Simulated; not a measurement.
# Cs2As2F8, r2SCAN: a self-consistent calculation at fixed positions

Program: an electronic-structure code (development build), plane waves with its own PAW datasets. The cell is a known structure type with other elements put in, then strained and with its atoms displaced. It was generated, and needn't be a real material.

## Input

Lengths are in Å, energies in eV and positions fractional. Keys for the starting density, mixing and convergence are left out.

```yaml
crystal:
  lattice:
    - [0.072332, 6.641693, 0.097415]
    - [5.461142, 0.058679, 0.044098]
    - [2.717666, 3.262247, -5.96727]
  atoms:
    - { symbol: Cs, position: [0.231988, 0.201833, 0.571467] }
    - { symbol: Cs, position: [0.788623, 0.786949, 0.444872] }
    - { symbol: As, position: [0.477316, 0.013467, 0.995913] }
    - { symbol: As, position: [0.992356, 0.484134, 0.016959] }
    - { symbol: F, position: [0.349876, 0.848532, 0.304446] }
    - { symbol: F, position: [0.648517, 0.163867, 0.682354] }
    - { symbol: F, position: [0.303212, 0.62032, 0.76805] }
    - { symbol: F, position: [0.930566, 0.627542, 0.775672] }
    - { symbol: F, position: [0.713666, 0.416574, 0.225908] }
    - { symbol: F, position: [0.091731, 0.409903, 0.226462] }
    - { symbol: F, position: [0.777735, 0.01588, 0.992369] }
    - { symbol: F, position: [0.246534, 0.014082, 0.978329] }
kpoints:
  mp_grid: { grid: [3, 4, 3], shift: [0.0, 0.0, 0.0] }
magnetization:
  spin_polarized: false
scf:
  occupations: { method: fermi_dirac }
  lower_state_search: "off"
hamiltonian:
  pseudopotentials: { kind: paw }
  xc: r2scan
basis:
  ecutwfc: 500
```

## Result

- Free energy: -27581.4965 eV per cell, -2298.4580 eV per atom (its zero depends on the PAW datasets)
- Energy extrapolated to zero smearing: -27581.4956 eV per cell
- Valence electrons: 104
- k-points at the start of the run: 19
- Spin: not polarised

Electrons near each atom are the smooth valence density's integral over a sphere (radii in Å: Cs 1.40, As 1.40, F 0.96). The spheres may overlap, only waves up to 11 Å⁻¹ are summed, and the values aren't ionic charges.

| Atom | Electrons |
|---|---|
| Cs 1 | 6.71 |
| Cs 2 | 6.70 |
| As 3 | 15.48 |
| As 4 | 14.93 |
| F 5 | 6.73 |
| F 6 | 6.73 |
| F 7 | 6.72 |
| F 8 | 6.74 |
| F 9 | 6.79 |
| F 10 | 6.75 |
| F 11 | 6.71 |
| F 12 | 6.92 |

Long-wave Fourier components of the smooth valence density, as its integral over the cell times exp(-iG·r), in electrons:

| h k l | d, Å | Re | Im |
|---|---|---|---|
| 0 0 1 | 6.035 | 25.8 | 0.73 |
| 1 0 0 | 5.889 | 3.77 | -2.03 |
| 1 0 1 | 5.747 | 5.43 | -3.41 |
| 0 1 0 | 5.004 | 2.75 | -1.33 |
| 0 1 1 | 4.945 | 3.22 | 1.23 |
| 1 1 1 | 4.261 | -34.2 | -0.62 |
| 1 -1 0 | 4.173 | -33.4 | -3.70 |
| 1 1 0 | 3.533 | -25.3 | -1.60 |
| 1 0 -1 | 3.486 | 3.34 | 0.46 |
| 1 -1 -1 | 3.443 | -24.9 | -2.26 |
| 1 1 2 | 3.432 | -21.9 | 0.12 |
| 1 -1 1 | 3.423 | -22.1 | 0.30 |
| 1 0 2 | 3.398 | 4.00 | -0.75 |
| 2 0 1 | 3.319 | 11.7 | 4.87 |

This state isn't known to be the ground state.
